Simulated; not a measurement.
# Cu2Se2, PBE +U: a self-consistent calculation at fixed positions

Program: an electronic-structure code (development build), plane waves with its own PAW datasets. The cell is a known structure type with other elements put in, at an estimated volume. It was generated, and needn't be a real material.

## Input

Lengths are in Å, energies in eV and positions fractional. Keys for the starting density, mixing and convergence are left out.

```yaml
crystal:
  lattice:
    - [5.27035339, 2.63517669, 2.63517669]
    - [2.63517669, 5.27035339, 2.63517669]
    - [2.63517669, 2.63517669, 5.27035339]
  atoms:
    - { symbol: Cu, position: [0.0, 0.0, 0.0], spin: 1.0 }
    - { symbol: Cu, position: [0.5, 0.5, 0.5], spin: 1.0 }
    - { symbol: Se, position: [0.25, 0.25, 0.25] }
    - { symbol: Se, position: [0.75, 0.75, 0.75] }
kpoints:
  mp_grid: { grid: [6, 6, 6], shift: [0.0, 0.0, 0.0] }
magnetization:
  spin_polarized: true
scf:
  occupations: { method: fermi_dirac, width: 0.0926 }
hamiltonian:
  pseudopotentials: { kind: paw }
  xc: pbe
  hubbard:
    projectors: all-electron-ortho-atomic
    sites: [{ species: Cu, l: d, u_eff: 3.59 }]
basis:
  ecutwfc: 420
```

## Result

- Free energy: -24187.6987 eV per cell, -6046.9247 eV per atom (its zero depends on the PAW datasets)
- Energy extrapolated to zero smearing: -24187.6637 eV per cell
- Valence electrons: 70
- k-points at the start of the run: 32
- Spin: collinear, with every site's spin moment under 0.01 μB

Electrons near each atom are the smooth valence density's integral over a sphere (radii in Å: Cu 1.40, Se 1.40). The spheres may overlap, only waves up to 11 Å⁻¹ are summed, and the values aren't ionic charges.

| Atom | Electrons |
|---|---|
| Cu 1 | 18.49 |
| Cu 2 | 18.49 |
| Se 3 | 15.00 |
| Se 4 | 15.00 |

Long-wave Fourier components of the smooth valence density, as the integral over the cell of the density times exp(-iG·r), in electrons:

| h k l | d, Å | Re | Im |
|---|---|---|---|
| 0 1 1 | 3.043 | 7.43 | 0.00 |
| 1 0 1 | 3.043 | 7.43 | 0.00 |
| 1 1 0 | 3.043 | 7.43 | 0.00 |
| 2 2 2 | 3.043 | 7.41 | 0.00 |
| 1 1 2 | 2.635 | 47.1 | 0.00 |
| 1 2 1 | 2.635 | 47.1 | 0.00 |
| 2 1 1 | 2.635 | 47.1 | 0.00 |
| 1 0 -1 | 1.863 | 36.0 | 0.00 |
| 1 -1 0 | 1.863 | 36.0 | 0.00 |
| 0 1 -1 | 1.863 | 36.0 | 0.00 |
| 2 3 3 | 1.863 | 36.0 | 0.00 |
| 3 2 3 | 1.863 | 36.0 | 0.00 |
| 3 3 2 | 1.863 | 36.0 | 0.00 |
| 0 2 0 | 1.589 | 6.42 | 0.00 |

This state isn't known to be the ground state.
